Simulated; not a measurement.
# Ge4Rh4Lu4, r2SCAN: a self-consistent calculation at fixed positions

Program: an electronic-structure code (development build), plane waves with its own PAW datasets. The cell matches entry 1521569 of the Crystallography Open Database, at 1.028 times its volume per atom.

## Input

Lengths are in Å, energies in eV and positions fractional. Keys for the starting density, mixing and convergence are left out.

```yaml
crystal:
  lattice:
    - [6.79853168, 0.0, 0.0]
    - [0.0, 4.255138, 0.0]
    - [0.0, 0.0, 7.56255906]
  atoms:
    - { symbol: Ge, position: [0.788, 0.25, 0.607] }
    - { symbol: Ge, position: [0.712, 0.75, 0.107] }
    - { symbol: Ge, position: [0.288, 0.25, 0.893] }
    - { symbol: Ge, position: [0.212, 0.75, 0.393] }
    - { symbol: Rh, position: [0.155, 0.25, 0.561] }
    - { symbol: Rh, position: [0.345, 0.75, 0.061] }
    - { symbol: Rh, position: [0.655, 0.25, 0.939] }
    - { symbol: Rh, position: [0.845, 0.75, 0.439] }
    - { symbol: Lu, position: [0.506, 0.25, 0.301] }
    - { symbol: Lu, position: [0.994, 0.75, 0.801] }
    - { symbol: Lu, position: [0.006, 0.25, 0.199] }
    - { symbol: Lu, position: [0.494, 0.75, 0.699] }
kpoints:
  mp_grid: { grid: [3, 4, 3], shift: [0.0, 0.5, 0.0] }
magnetization:
  spin_polarized: false
scf:
  occupations: { method: fermi_dirac }
  lower_state_search: "off"
hamiltonian:
  pseudopotentials: { kind: paw }
  xc: r2scan
basis:
  ecutwfc: 500
```

## Result

- Free energy: -101860.0969 eV per cell, -8488.3414 eV per atom (its zero depends on the PAW datasets)
- Energy extrapolated to zero smearing: -101860.0201 eV per cell
- Valence electrons: 224
- k-points at the start of the run: 8
- Spin: not polarised

Electrons near each atom are the smooth valence density's integral over a sphere (radii in Å: Ge 1.40, Rh 1.40, Lu 1.40). The spheres may overlap, only waves up to 11 Å⁻¹ are summed, and the values aren't ionic charges.

| Atom | Electrons |
|---|---|
| Ge 1 | 13.26 |
| Ge 2 | 13.26 |
| Ge 3 | 13.26 |
| Ge 4 | 13.26 |
| Rh 5 | 16.45 |
| Rh 6 | 16.45 |
| Rh 7 | 16.45 |
| Rh 8 | 16.45 |
| Lu 9 | 22.86 |
| Lu 10 | 22.86 |
| Lu 11 | 22.86 |
| Lu 12 | 22.86 |

Long-wave Fourier components of the smooth valence density, as its integral over the cell times exp(-iG·r), in electrons:

| h k l | d, Å | Re | Im |
|---|---|---|---|
| 1 0 1 | 5.056 | -11.9 | 0.00 |
| 1 0 -1 | 5.056 | -11.9 | 0.00 |
| 0 0 2 | 3.781 | -15.7 | 0.00 |
| 0 1 1 | 3.708 | -27.0 | 0.00 |
| 0 1 -1 | 3.708 | 27.0 | 0.00 |
| 2 0 0 | 3.399 | 18.9 | 0.00 |
| 1 0 2 | 3.304 | 10.5 | 0.00 |
| 1 0 -2 | 3.304 | -10.5 | 0.00 |
| 1 1 1 | 3.256 | 3.57 | 0.00 |
| 1 1 -1 | 3.256 | 3.57 | 0.00 |
| 1 -1 1 | 3.256 | -3.57 | 0.00 |
| 1 -1 -1 | 3.256 | -3.57 | 0.00 |
| 2 0 1 | 3.100 | -0.98 | 0.00 |
| 2 0 -1 | 3.100 | 0.98 | 0.00 |

This state isn't known to be the ground state.
